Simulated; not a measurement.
# B3F8, r2SCAN: a self-consistent calculation at fixed positions

Program: an electronic-structure code (development build), plane waves with its own PAW datasets. The cell is a crystal's, with a point defect. It was generated, and needn't be a real material.

## Input

Lengths are in Å, energies in eV and positions fractional. Keys for the starting density, mixing and convergence are left out.

```yaml
crystal:
  lattice:
    - [4.356016, 0.006952, 0.059796]
    - [0.006952, 4.343275, -0.051586]
    - [0.059796, -0.051586, 4.287116]
  atoms:
    - { symbol: B, position: [0.012452, 0.004625, 0.991699] }
    - { symbol: B, position: [0.508406, 0.978051, 0.498063] }
    - { symbol: B, position: [0.498783, 0.523825, 0.987277] }
    - { symbol: F, position: [0.343549, 0.375277, 0.334907] }
    - { symbol: F, position: [0.155822, 0.662642, 0.840576] }
    - { symbol: F, position: [0.818513, 0.14805, 0.671371] }
    - { symbol: F, position: [0.675084, 0.838098, 0.173554] }
    - { symbol: F, position: [0.642944, 0.661353, 0.652397] }
    - { symbol: F, position: [0.825575, 0.348058, 0.14488] }
    - { symbol: F, position: [0.148771, 0.854312, 0.350844] }
    - { symbol: F, position: [0.328377, 0.149104, 0.877016] }
kpoints:
  mp_grid: { grid: [4, 4, 4], shift: [0.0, 0.5, 0.5] }
magnetization:
  spin_polarized: false
scf:
  occupations: { method: fermi_dirac }
  lower_state_search: "off"
hamiltonian:
  pseudopotentials: { kind: paw }
  xc: r2scan
basis:
  ecutwfc: 500
```

## Result

- Free energy: -6938.3906 eV per cell, -630.7628 eV per atom (its zero depends on the PAW datasets)
- Energy extrapolated to zero smearing: -6938.3589 eV per cell
- Valence electrons: 65
- k-points at the start of the run: 32
- Spin: not polarised

Electrons near each atom are the smooth valence density's integral over a sphere (radii in Å: B 1.15, F 0.96). The spheres may overlap, only waves up to 11 Å⁻¹ are summed, and the values aren't ionic charges.

| Atom | Electrons |
|---|---|
| B 1 | 2.94 |
| B 2 | 2.84 |
| B 3 | 2.77 |
| F 4 | 6.74 |
| F 5 | 6.77 |
| F 6 | 6.77 |
| F 7 | 6.82 |
| F 8 | 6.80 |
| F 9 | 6.76 |
| F 10 | 6.75 |
| F 11 | 6.82 |

Long-wave Fourier components of the smooth valence density, as its integral over the cell times exp(-iG·r), in electrons:

| h k l | d, Å | Re | Im |
|---|---|---|---|
| 1 0 0 | 4.355 | -2.06 | 0.61 |
| 0 1 0 | 4.342 | 1.49 | 1.64 |
| 0 0 1 | 4.285 | 2.56 | -0.57 |
| 1 0 1 | 3.098 | 1.66 | -0.43 |
| 0 1 -1 | 3.087 | -0.63 | -3.44 |
| 1 1 0 | 3.081 | 2.94 | 0.75 |
| 1 -1 0 | 3.069 | 1.84 | 0.23 |
| 0 1 1 | 3.014 | -0.86 | -1.38 |
| 1 0 -1 | 3.013 | 1.80 | -0.85 |
| 1 -1 1 | 2.539 | -5.19 | -3.98 |
| 1 1 1 | 2.504 | -4.25 | -0.22 |
| 1 1 -1 | 2.498 | -5.51 | -1.58 |
| 1 -1 -1 | 2.453 | -3.41 | 0.29 |
| 2 0 0 | 2.177 | -14.5 | -1.54 |

This state isn't known to be the ground state.
